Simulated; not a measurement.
# Ba8Zn8S8O8, r2SCAN: a self-consistent calculation at fixed positions

Program: an electronic-structure code (development build), plane waves with its own PAW datasets. The cell is disordered. It was generated, and needn't be a real material.

## Input

Lengths are in Å, energies in eV and positions fractional. Keys for the starting density, mixing and convergence are left out.

```yaml
crystal:
  lattice:
    - [8.429586, -0.723845, -0.356753]
    - [-0.326903, 8.961245, 0.944192]
    - [-1.208088, 0.64674, 9.282577]
  atoms:
    - { symbol: Ba, position: [0.493995, 0.0196, 0.081273] }
    - { symbol: Ba, position: [0.183742, 0.539263, 0.031807] }
    - { symbol: Ba, position: [0.410593, 0.971375, 0.697615] }
    - { symbol: Ba, position: [0.614424, 0.64956, 0.230904] }
    - { symbol: Ba, position: [0.610199, 0.333407, 0.524449] }
    - { symbol: Ba, position: [0.803673, 0.036576, 0.413067] }
    - { symbol: Ba, position: [0.420704, 0.371861, 0.832983] }
    - { symbol: Ba, position: [0.021131, 0.629234, 0.458958] }
    - { symbol: Zn, position: [0.206077, 0.340212, 0.530637] }
    - { symbol: Zn, position: [0.796835, 0.422401, 0.854402] }
    - { symbol: Zn, position: [0.40129, 0.291338, 0.202445] }
    - { symbol: Zn, position: [0.905176, 0.024598, 0.755729] }
    - { symbol: Zn, position: [0.284686, 0.76134, 0.25942] }
    - { symbol: Zn, position: [0.802169, 0.753462, 0.854699] }
    - { symbol: Zn, position: [0.575724, 0.667287, 0.664963] }
    - { symbol: Zn, position: [0.153452, 0.119448, 0.925224] }
    - { symbol: S, position: [0.692881, 0.322171, 0.211872] }
    - { symbol: S, position: [0.075478, 0.850574, 0.947052] }
    - { symbol: S, position: [0.053821, 0.877781, 0.640984] }
    - { symbol: S, position: [0.855444, 0.521624, 0.102833] }
    - { symbol: S, position: [0.374674, 0.578459, 0.473399] }
    - { symbol: S, position: [0.919818, 0.231556, 0.144083] }
    - { symbol: S, position: [0.431706, 0.041505, 0.378281] }
    - { symbol: S, position: [0.156031, 0.990087, 0.422502] }
    - { symbol: O, position: [0.804987, 0.753239, 0.588509] }
    - { symbol: O, position: [0.703776, 0.115974, 0.875909] }
    - { symbol: O, position: [0.949148, 0.318175, 0.553324] }
    - { symbol: O, position: [0.877975, 0.265234, 0.733719] }
    - { symbol: O, position: [0.288708, 0.205669, 0.396392] }
    - { symbol: O, position: [0.009309, 0.722034, 0.145876] }
    - { symbol: O, position: [0.199159, 0.986484, 0.208863] }
    - { symbol: O, position: [0.749067, 0.871772, 0.025703] }
kpoints:
  mp_grid: { grid: [2, 2, 2], shift: [0.0, 0.5, 0.5] }
magnetization:
  spin_polarized: false
scf:
  occupations: { method: methfessel_paxton, width: 0.1733 }
  lower_state_search: "off"
hamiltonian:
  pseudopotentials: { kind: paw }
  xc: r2scan
basis:
  ecutwfc: 500
```

## Result

- Free energy: -86109.4755 eV per cell, -2690.9211 eV per atom (its zero depends on the PAW datasets)
- Energy extrapolated to zero smearing: -86109.4827 eV per cell
- Valence electrons: 272
- k-points at the start of the run: 4
- Spin: not polarised

Electrons near each atom are the smooth valence density's integral over a sphere (radii in Å: Ba 1.40, Zn 1.40, S 1.32, O 0.95). The spheres may overlap, only waves up to 11 Å⁻¹ are summed, and the values aren't ionic charges.

| Atom | Electrons |
|---|---|
| Ba 1 | 7.45 |
| Ba 2 | 7.42 |
| Ba 3 | 7.40 |
| Ba 4 | 7.42 |
| Ba 5 | 7.40 |
| Ba 6 | 7.43 |
| Ba 7 | 7.46 |
| Ba 8 | 7.39 |
| Zn 9 | 11.18 |
| Zn 10 | 11.05 |
| Zn 11 | 11.28 |
| Zn 12 | 11.16 |
| Zn 13 | 11.25 |
| Zn 14 | 11.09 |
| Zn 15 | 11.25 |
| Zn 16 | 11.12 |
| S 17 | 5.42 |
| S 18 | 5.28 |
| S 19 | 5.37 |
| S 20 | 5.33 |
| S 21 | 5.43 |
| S 22 | 5.14 |
| S 23 | 5.42 |
| S 24 | 5.31 |
| O 25 | 5.52 |
| O 26 | 5.37 |
| O 27 | 5.46 |
| O 28 | 5.40 |
| O 29 | 5.58 |
| O 30 | 5.47 |
| O 31 | 5.48 |
| O 32 | 5.43 |

Long-wave Fourier components of the smooth valence density, as the integral over the cell of the density times exp(-iG·r), in electrons:

| h k l | d, Å | Re | Im |
|---|---|---|---|
| 0 0 1 | 9.120 | 0.43 | 5.95 |
| 0 1 0 | 8.833 | 9.80 | -6.98 |
| 1 0 0 | 8.297 | 9.51 | 4.98 |
| 0 1 1 | 6.916 | 10.0 | 8.34 |
| 1 0 -1 | 6.683 | 44.1 | -3.42 |
| 1 -1 0 | 6.364 | 21.4 | -16.7 |
| 1 -1 -1 | 5.911 | 11.4 | -36.5 |
| 0 1 -1 | 5.895 | 5.08 | 1.25 |
| 1 1 0 | 5.773 | -1.54 | -2.44 |
| 1 0 1 | 5.707 | -29.6 | 31.0 |
| 1 1 -1 | 4.891 | -13.1 | 1.71 |
| 1 1 1 | 4.865 | 7.54 | 3.54 |
| 1 -1 1 | 4.725 | -21.1 | 9.55 |
| 0 0 2 | 4.560 | -6.96 | -0.98 |

This state isn't known to be the ground state.
